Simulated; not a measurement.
# O6Cr2, r2SCAN with spin-orbit coupling: a self-consistent calculation at fixed positions

Program: an electronic-structure code (development build), plane waves with its own PAW datasets. The cell matches entry 1535017 of the Crystallography Open Database, at 1.000 times its volume per atom.

## Input

Lengths are in Å, energies in eV and positions fractional. Keys for the starting density, mixing and convergence are left out.

```yaml
crystal:
  lattice:
    - [2.3945, 4.2785, 0.0]
    - [2.3945, -4.2785, 0.0]
    - [0.0, 0.0, -5.743]
  atoms:
    - { symbol: O, position: [0.142, 0.458, 0.75] }
    - { symbol: O, position: [0.458, 0.142, 0.25] }
    - { symbol: Cr, position: [0.9, 0.1, 0.75], spin: 3, spin_axis: [0.0, 0.0, -1.0] }
    - { symbol: Cr, position: [0.1, 0.9, 0.25], spin: 3, spin_axis: [0.0, 0.0, -1.0] }
    - { symbol: O, position: [0.883, 0.883, 0.0] }
    - { symbol: O, position: [0.883, 0.883, 0.5] }
    - { symbol: O, position: [0.658, 0.208, 0.75] }
    - { symbol: O, position: [0.208, 0.658, 0.25] }
kpoints:
  mp_grid: { grid: [4, 4, 3], shift: [0.0, 0.0, 0.5] }
magnetization:
  noncollinear: true
  spin_orbit: true
scf:
  occupations: { method: fermi_dirac }
hamiltonian:
  pseudopotentials: { kind: paw_fr }
  xc: r2scan
basis:
  ecutwfc: 500
```

## Result

- Free energy: -10169.2023 eV per cell, -1271.1503 eV per atom (its zero depends on the PAW datasets)
- Energy extrapolated to zero smearing: -10169.2022 eV per cell
- Valence electrons: 64
- k-points at the start of the run: 20
- Spin: spinor wavefunctions, with every site's spin moment under 0.01 μB

Electrons near each atom are the smooth valence density's integral over a sphere (radii in Å: O 0.95, Cr 1.40). The spheres may overlap, only waves up to 11 Å⁻¹ are summed, and the values aren't ionic charges.

| Atom | Electrons |
|---|---|
| O 1 | 5.78 |
| O 2 | 5.78 |
| Cr 3 | 17.02 |
| Cr 4 | 17.02 |
| O 5 | 5.76 |
| O 6 | 5.76 |
| O 7 | 5.76 |
| O 8 | 5.76 |

Long-wave Fourier components of the smooth valence density, as its integral over the cell times exp(-iG·r), in electrons:

| h k l | d, Å | Re | Im |
|---|---|---|---|
| 1 -1 0 | 4.279 | 3.12 | 0.00 |
| 0 1 0 | 4.179 | 21.9 | 0.95 |
| 1 0 0 | 4.179 | 21.9 | 0.95 |
| 1 -1 1 | 3.431 | -24.5 | 0.00 |
| 1 -1 -1 | 3.431 | 24.5 | 0.00 |
| 0 1 1 | 3.379 | 17.6 | -3.73 |
| 0 1 -1 | 3.379 | -17.6 | 3.73 |
| 1 0 1 | 3.379 | -17.6 | 3.73 |
| 1 0 -1 | 3.379 | 17.6 | -3.73 |
| 0 0 2 | 2.872 | -26.2 | 0.00 |
| 1 -2 0 | 2.451 | 5.97 | -13.5 |
| 2 -1 0 | 2.451 | 5.97 | 13.5 |
| 1 1 0 | 2.394 | 15.2 | 17.2 |
| 1 -1 2 | 2.384 | 12.8 | 0.00 |

This state isn't known to be the ground state.
